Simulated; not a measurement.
# Ba2O6NaOs, PBE: a self-consistent calculation at fixed positions

Program: an electronic-structure code (development build), plane waves with its own PAW datasets. The cell is strained, with displaced atoms. It was generated, and needn't be a real material.

## Input

Lengths are in Å, energies in eV and positions fractional. Keys for the starting density, mixing and convergence are left out.

```yaml
crystal:
  lattice:
    - [-0.014337, 4.197499, 4.208143]
    - [4.188219, 0.003777, 4.190029]
    - [4.206683, 4.197848, -0.014687]
  atoms:
    - { symbol: Ba, position: [0.240265, 0.219081, 0.227191] }
    - { symbol: Ba, position: [0.728773, 0.744305, 0.757041] }
    - { symbol: O, position: [0.780226, 0.256223, 0.215376] }
    - { symbol: O, position: [0.202134, 0.767978, 0.193418] }
    - { symbol: O, position: [0.200269, 0.779766, 0.772325] }
    - { symbol: O, position: [0.747935, 0.219695, 0.788948] }
    - { symbol: O, position: [0.236573, 0.225026, 0.77012] }
    - { symbol: O, position: [0.778755, 0.790307, 0.210186] }
    - { symbol: Na, position: [0.487509, 0.517313, 0.518064] }
    - { symbol: Os, position: [0.978103, 0.036786, 0.980046] }
kpoints:
  mp_grid: { grid: [4, 4, 4], shift: [0.5, 0.0, 0.5] }
magnetization:
  spin_polarized: false
scf:
  occupations: { method: fermi_dirac }
  lower_state_search: "off"
hamiltonian:
  pseudopotentials: { kind: paw }
  xc: pbe
basis:
  ecutwfc: 420
```

## Result

- Free energy: -28178.9588 eV per cell, -2817.8959 eV per atom (its zero depends on the PAW datasets)
- Energy extrapolated to zero smearing: -28178.8730 eV per cell
- Valence electrons: 81
- k-points at the start of the run: 32
- Spin: not polarised

Electrons near each atom are the smooth valence density's integral over a sphere (radii in Å: Ba 1.40, O 0.95, Na 1.40, Os 1.40). The spheres may overlap, only waves up to 11 Å⁻¹ are summed, and the values aren't ionic charges.

| Atom | Electrons |
|---|---|
| Ba 1 | 7.37 |
| Ba 2 | 7.34 |
| O 3 | 5.67 |
| O 4 | 5.70 |
| O 5 | 5.67 |
| O 6 | 5.77 |
| O 7 | 5.69 |
| O 8 | 5.70 |
| Na 9 | 8.56 |
| Os 10 | 16.27 |

Long-wave Fourier components of the smooth valence density, as the integral over the cell of the density times exp(-iG·r), in electrons:

| h k l | d, Å | Re | Im |
|---|---|---|---|
| 0 0 1 | 4.865 | 12.8 | 2.80 |
| 1 0 0 | 4.865 | 9.65 | 1.28 |
| 1 1 1 | 4.843 | 7.55 | 1.80 |
| 0 1 0 | 4.837 | 9.83 | -1.88 |
| 1 1 0 | 4.206 | 18.9 | -1.14 |
| 0 1 1 | 4.205 | 18.6 | -2.75 |
| 1 0 1 | 4.196 | 19.4 | 0.28 |
| 1 0 -1 | 2.985 | 14.1 | 3.36 |
| 2 1 1 | 2.972 | 14.1 | 1.29 |
| 1 1 2 | 2.971 | 14.3 | -0.58 |
| 0 1 -1 | 2.969 | 14.0 | -2.88 |
| 1 -1 0 | 2.969 | 13.3 | 1.75 |
| 1 2 1 | 2.962 | 12.2 | 3.41 |
| 2 1 0 | 2.542 | 1.80 | 0.85 |

This state isn't known to be the ground state.
